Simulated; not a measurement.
# N2CeSr, HSE06: a self-consistent calculation at fixed positions

Program: an electronic-structure code (development build), plane waves with its own PAW datasets. The cell matches entry 1532026 of the Crystallography Open Database, at 1.044 times its volume per atom.

## Input

Lengths are in Å, energies in eV and positions fractional. Keys for the starting density, mixing and convergence are left out.

```yaml
crystal:
  lattice:
    - [1.83735, 3.182382, 0.0]
    - [-1.83735, 3.182382, 0.0]
    - [-1.83735, 1.060791, 6.07343]
  atoms:
    - { symbol: "N", position: [0.2361, 0.5278, 0.7083], spin: 0.0 }
    - { symbol: "N", position: [0.7639, 0.4722, 0.2917], spin: 0.0 }
    - { symbol: Ce, position: [0.5, 0.0, 0.5], spin: 1.0 }
    - { symbol: Sr, position: [0.0, 0.0, 0.0], spin: 0.0 }
kpoints:
  mp_grid: { grid: [4, 4, 2], shift: [0, 0, 0] }
magnetization:
  spin_polarized: true
scf:
  occupations: { method: fermi_dirac }
hamiltonian:
  pseudopotentials: { kind: paw }
  xc: hse06
basis:
  ecutwfc: 420
```

## Result

The hybrid ran on the mesh above. Its free energy and density were then corrected to a 6×6×3 mesh, by adding the change that a PBE run showed between the two meshes.

- Free energy: -10897.8889 eV per cell, -2724.4722 eV per atom (its zero depends on the PAW datasets)
- Valence electrons: 32
- k-points at the start of the run: 14
- Spin: collinear, with every site's spin moment under 0.01 μB

Electrons near each atom are the smooth valence density's integral over a sphere (radii in Å: N 1.02, Ce 1.40, Sr 1.40). The spheres may overlap, only waves up to 11 Å⁻¹ are summed, and the values aren't ionic charges.

| Atom | Electrons |
|---|---|
| N 1 | 4.76 |
| N 2 | 4.76 |
| Ce 3 | 9.28 |
| Sr 4 | 8.10 |

Long-wave Fourier components of the smooth valence density, as its integral over the cell times exp(-iG·r), in electrons:

| h k l | d, Å | Re | Im |
|---|---|---|---|
| 0 0 1 | 6.073 | -3.73 | 0.00 |
| 0 1 1 | 3.135 | 0.80 | 0.00 |
| 1 0 0 | 3.135 | 0.80 | 0.00 |
| 1 1 0 | 3.135 | 0.80 | 0.00 |
| 0 0 2 | 3.037 | 3.05 | 0.00 |
| 0 1 0 | 3.004 | 2.16 | 0.00 |
| 1 0 -1 | 3.004 | 2.16 | 0.00 |
| 1 1 1 | 3.004 | 2.16 | 0.00 |
| 0 1 2 | 2.609 | 13.1 | 0.00 |
| 1 0 1 | 2.609 | 13.1 | 0.00 |
| 1 1 -1 | 2.609 | 13.1 | 0.00 |
| 0 1 -1 | 2.397 | 2.96 | 0.00 |
| 1 0 -2 | 2.397 | 2.96 | 0.00 |
| 1 1 2 | 2.397 | 2.96 | 0.00 |

This state isn't known to be the ground state. A hybrid can settle in a wrong state on a partly filled d or f shell, so these values are doubtful.
